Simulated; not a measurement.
# Ni12Se12Tl6, PBE: a self-consistent calculation at fixed positions

Program: an electronic-structure code (development build), plane waves with its own PAW datasets. The cell is a slab in vacuum. It was generated, and needn't be a real material.

## Input

Lengths are in Å, energies in eV and positions fractional. Keys for the starting density, mixing and convergence are left out.

```yaml
crystal:
  lattice:
    - [7.387111, 0.0, 0.0]
    - [1.052137, -3.80158, 0.0]
    - [0.0, 0.0, 39.43460489]
  atoms:
    - { symbol: Ni, position: [0.541921, 0.214055, 0.21554673] }
    - { symbol: Ni, position: [0.66931, 0.229279, 0.31032412] }
    - { symbol: Ni, position: [0.827331, 0.105402, 0.40814232] }
    - { symbol: Ni, position: [0.937562, 0.087688, 0.49924067] }
    - { symbol: Ni, position: [0.132638, 0.898279, 0.60110338] }
    - { symbol: Ni, position: [0.217052, 0.884078, 0.69820466] }
    - { symbol: Ni, position: [0.613522, 0.666266, 0.26263816] }
    - { symbol: Ni, position: [0.770131, 0.559346, 0.3626832] }
    - { symbol: Ni, position: [0.882912, 0.617151, 0.45634762] }
    - { symbol: Ni, position: [0.059879, 0.474663, 0.55022798] }
    - { symbol: Ni, position: [0.180797, 0.353502, 0.64851568] }
    - { symbol: Ni, position: [0.328677, 0.393695, 0.74118777] }
    - { symbol: Se, position: [0.374252, 0.33506, 0.27271794] }
    - { symbol: Se, position: [0.518091, 0.195621, 0.36515135] }
    - { symbol: Se, position: [0.670692, 0.196171, 0.47041944] }
    - { symbol: Se, position: [0.823455, 0.094931, 0.56186314] }
    - { symbol: Se, position: [0.020103, 0.979295, 0.65645693] }
    - { symbol: Se, position: [0.146504, 0.952621, 0.75518702] }
    - { symbol: Se, position: [0.853544, 0.585939, 0.29710561] }
    - { symbol: Se, position: [0.026531, 0.470961, 0.40166115] }
    - { symbol: Se, position: [0.168902, 0.473278, 0.49276125] }
    - { symbol: Se, position: [0.306382, 0.296797, 0.58995433] }
    - { symbol: Se, position: [0.462352, 0.265925, 0.68319558] }
    - { symbol: Se, position: [0.661765, 0.187445, 0.78445327] }
    - { symbol: Tl, position: [0.056619, 0.926825, 0.241822] }
    - { symbol: Tl, position: [0.198735, 0.954106, 0.33299554] }
    - { symbol: Tl, position: [0.339282, 0.809445, 0.43133133] }
    - { symbol: Tl, position: [0.483347, 0.764354, 0.5297764] }
    - { symbol: Tl, position: [0.676127, 0.698711, 0.6184442] }
    - { symbol: Tl, position: [0.797107, 0.613259, 0.71333176] }
kpoints:
  mp_grid: { grid: [3, 5, 1], shift: [0.5, 0.0, 0.0] }
magnetization:
  spin_polarized: false
scf:
  occupations: { method: fermi_dirac }
  lower_state_search: "off"
hamiltonian:
  pseudopotentials: { kind: paw }
  xc: pbe
efield:
  axis: 3
  dipole_correction: true
basis:
  ecutwfc: 420
```

## Result

- Free energy: -204370.2586 eV per cell, -6812.3420 eV per atom (its zero depends on the PAW datasets)
- Energy extrapolated to zero smearing: -204369.6145 eV per cell
- Valence electrons: 486
- k-points at the start of the run: 8
- Spin: not polarised

Electrons near each atom are the smooth valence density's integral over a sphere (radii in Å: Ni 1.38, Se 1.40, Tl 1.40). The spheres may overlap, only waves up to 11 Å⁻¹ are summed, and the values aren't ionic charges.

| Atom | Electrons |
|---|---|
| Ni 1 | 17.03 |
| Ni 2 | 17.62 |
| Ni 3 | 17.46 |
| Ni 4 | 17.63 |
| Ni 5 | 17.67 |
| Ni 6 | 17.77 |
| Ni 7 | 17.54 |
| Ni 8 | 17.39 |
| Ni 9 | 17.58 |
| Ni 10 | 17.48 |
| Ni 11 | 17.85 |
| Ni 12 | 17.39 |
| Se 13 | 14.95 |
| Se 14 | 14.93 |
| Se 15 | 15.08 |
| Se 16 | 14.94 |
| Se 17 | 15.43 |
| Se 18 | 14.94 |
| Se 19 | 15.21 |
| Se 20 | 15.12 |
| Se 21 | 15.02 |
| Se 22 | 15.12 |
| Se 23 | 14.94 |
| Se 24 | 14.55 |
| Tl 25 | 11.15 |
| Tl 26 | 11.14 |
| Tl 27 | 11.16 |
| Tl 28 | 11.15 |
| Tl 29 | 11.17 |
| Tl 30 | 11.13 |

Long-wave Fourier components of the smooth valence density, as the integral over the cell of the density times exp(-iG·r), in electrons:

| h k l | d, Å | Re | Im |
|---|---|---|---|
| 0 0 1 | 39.435 | -260 | -2.67 |
| 0 0 2 | 19.717 | -59.4 | -2.95 |
| 0 0 3 | 13.145 | 61.7 | 5.63 |
| 0 0 4 | 9.859 | 53.6 | 2.70 |
| 0 0 5 | 7.887 | -20.2 | -9.85 |
| 1 0 0 | 7.120 | 27.2 | 5.42 |
| 1 0 1 | 7.006 | 25.2 | 24.9 |
| 1 0 -1 | 7.006 | -135 | -38.3 |
| 1 0 2 | 6.696 | -10.1 | 2.12 |
| 1 0 -2 | 6.696 | 142 | 30.2 |
| 0 0 6 | 6.572 | -35.7 | 5.47 |
| 1 0 3 | 6.260 | -1.82 | -32.5 |
| 1 0 -3 | 6.260 | -22.4 | -6.93 |
| 1 0 4 | 5.772 | 1.83 | 9.87 |

This state isn't known to be the ground state. Spin polarisation was switched off, and a magnetic state may lie much lower.
